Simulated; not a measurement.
# Ga9N8, r2SCAN: a self-consistent calculation at fixed positions

Program: an electronic-structure code (development build), plane waves with its own PAW datasets. The cell is a slab in vacuum. It was generated, and needn't be a real material.

## Input

Lengths are in Å, energies in eV and positions fractional. Keys for the starting density, mixing and convergence are left out.

```yaml
crystal:
  lattice:
    - [9.8894831, 0.0, 0.0]
    - [-4.94474155, 8.56454359, 0.0]
    - [0.0, 0.0, 12.0]
  atoms:
    - { symbol: Ga, position: [0.012777541, 0.00638877, 0.5], spin: 0.3333 }
    - { symbol: Ga, position: [0.0, 0.333333333, 0.5] }
    - { symbol: Ga, position: [0.0, 0.666666667, 0.5] }
    - { symbol: Ga, position: [0.333333333, 0.0, 0.5] }
    - { symbol: Ga, position: [0.333333333, 0.333333333, 0.5] }
    - { symbol: Ga, position: [0.333333333, 0.666666667, 0.5] }
    - { symbol: Ga, position: [0.660277896, 0.00638877, 0.5], spin: 0.3333 }
    - { symbol: Ga, position: [0.666666667, 0.333333333, 0.5] }
    - { symbol: Ga, position: [0.660277896, 0.653889126, 0.5], spin: 0.3333 }
    - { symbol: "N", position: [0.111111111, 0.222222222, 0.5] }
    - { symbol: "N", position: [0.111111111, 0.555555556, 0.5] }
    - { symbol: "N", position: [0.111111111, 0.888888889, 0.5] }
    - { symbol: "N", position: [0.444444444, 0.222222222, 0.5] }
    - { symbol: "N", position: [0.444444444, 0.555555556, 0.5] }
    - { symbol: "N", position: [0.444444444, 0.888888889, 0.5] }
    - { symbol: "N", position: [0.777777778, 0.222222222, 0.5] }
    - { symbol: "N", position: [0.777777778, 0.555555556, 0.5] }
kpoints:
  mp_grid: { grid: [2, 2, 1], shift: [0.0, 0.0, 0.0] }
magnetization:
  spin_polarized: true
scf:
  occupations: { method: fermi_dirac, width: 0.0163 }
hamiltonian:
  pseudopotentials: { kind: paw }
  xc: r2scan
basis:
  ecutwfc: 500
```

## Result

- Free energy: -37190.0938 eV per cell, -2187.6526 eV per atom (its zero depends on the PAW datasets)
- Energy extrapolated to zero smearing: -37190.0899 eV per cell
- Valence electrons: 157
- k-points at the start of the run: 2
- Spin: collinear
- Total spin moment of the cell: about 0.5 μB

Electrons near each atom are the smooth valence density's integral over a sphere (radii in Å: Ga 1.40, N 1.02). The spheres may overlap, only waves up to 11 Å⁻¹ are summed, and the values aren't ionic charges. The spin moments are the program's own, from other spheres that don't overlap.

| Atom | Electrons | Spin moment, μB |
|---|---|---|
| Ga 1 | 12.42 | 0.02 |
| Ga 2 | 12.59 | 0.00 |
| Ga 3 | 12.59 | 0.00 |
| Ga 4 | 12.62 | 0.01 |
| Ga 5 | 12.62 | 0.01 |
| Ga 6 | 12.59 | 0.00 |
| Ga 7 | 12.42 | 0.02 |
| Ga 8 | 12.62 | 0.01 |
| Ga 9 | 12.42 | 0.02 |
| N 10 | 4.95 | 0.01 |
| N 11 | 4.92 | 0.01 |
| N 12 | 4.95 | 0.01 |
| N 13 | 4.92 | 0.01 |
| N 14 | 4.95 | 0.01 |
| N 15 | 4.95 | 0.01 |
| N 16 | 4.95 | 0.01 |
| N 17 | 4.95 | 0.01 |

Long-wave Fourier components of the smooth valence density, as its integral over the cell times exp(-iG·r), in electrons:

| h k l | d, Å | Re | Im |
|---|---|---|---|
| 0 0 1 | 12.000 | -153 | 0.00 |
| 0 1 0 | 8.565 | -4.49 | -4.57 |
| 1 0 0 | 8.565 | -1.71 | -6.18 |
| 1 -1 0 | 8.565 | -4.49 | -4.57 |
| 0 1 1 | 6.971 | 4.39 | 4.45 |
| 0 1 -1 | 6.971 | 4.39 | 4.45 |
| 1 0 1 | 6.971 | 1.66 | 6.02 |
| 1 0 -1 | 6.971 | 1.66 | 6.02 |
| 1 -1 1 | 6.971 | 4.39 | 4.45 |
| 1 -1 -1 | 6.971 | 4.39 | 4.45 |
| 0 0 2 | 6.000 | 141 | 0.00 |
| 2 -1 0 | 4.945 | 3.30 | -5.71 |
| 1 1 0 | 4.945 | 3.30 | -5.71 |
| 1 -2 0 | 4.945 | -6.59 | 0.00 |

This state isn't known to be the ground state.
